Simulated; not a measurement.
# BC, PBE: a self-consistent calculation at fixed positions

Program: an electronic-structure code (development build), plane waves with its own PAW datasets. The system is an isolated atom, molecule or cluster in a periodic box.

## Input

Lengths are in Å, energies in eV and positions fractional. Keys for the starting density, mixing and convergence are left out.

```yaml
crystal:
  lattice:
    - [7.40582, 0.0, 0.0]
    - [0.0, 7.975498, 0.0]
    - [0.0, 0.0, 10.66674]
  atoms:
    - { symbol: B, position: [0.085512, 0.082331, 0.050647] }
    - { symbol: C, position: [0.946674, 0.892651, 0.952572] }
kpoints:
  mp_grid: { grid: [1, 1, 1], shift: [0.0, 0.0, 0.0] }
magnetization:
  spin_polarized: false
scf:
  occupations: { method: fermi_dirac }
  lower_state_search: "off"
hamiltonian:
  pseudopotentials: { kind: paw }
  xc: pbe
basis:
  ecutwfc: 420
```

## Result

- Free energy: -394.8261 eV per cell, -197.4131 eV per atom (its zero depends on the PAW datasets)
- Energy extrapolated to zero smearing: -394.6327 eV per cell
- Valence electrons: 7
- k-points at the start of the run: 1
- Spin: not polarised

Electrons near each atom are the smooth valence density's integral over a sphere (radii in Å: B 1.15, C 1.06). The spheres may overlap, only waves up to 11 Å⁻¹ are summed, and the values aren't ionic charges.

| Atom | Electrons |
|---|---|
| B 1 | 1.94 |
| C 2 | 2.97 |

Long-wave Fourier components of the smooth valence density, as its integral over the cell times exp(-iG·r), in electrons:

| h k l | d, Å | Re | Im |
|---|---|---|---|
| 0 0 1 | 10.667 | 6.24 | 0.28 |
| 0 1 0 | 7.976 | 5.03 | 1.04 |
| 1 0 0 | 7.406 | 5.54 | -0.08 |
| 0 1 1 | 6.387 | 3.43 | 1.14 |
| 0 1 -1 | 6.387 | 5.57 | 0.81 |
| 1 0 1 | 6.083 | 4.21 | 0.30 |
| 1 0 -1 | 6.083 | 5.72 | -0.38 |
| 1 1 0 | 5.427 | 2.70 | 0.92 |
| 1 -1 0 | 5.427 | 5.33 | -1.15 |
| 0 0 2 | 5.333 | 4.40 | 0.55 |
| 1 1 1 | 4.837 | 1.07 | 1.09 |
| 1 1 -1 | 4.837 | 3.82 | 0.68 |
| 1 -1 1 | 4.837 | 5.08 | -0.81 |
| 1 -1 -1 | 4.837 | 4.46 | -1.26 |

This state isn't known to be the ground state.
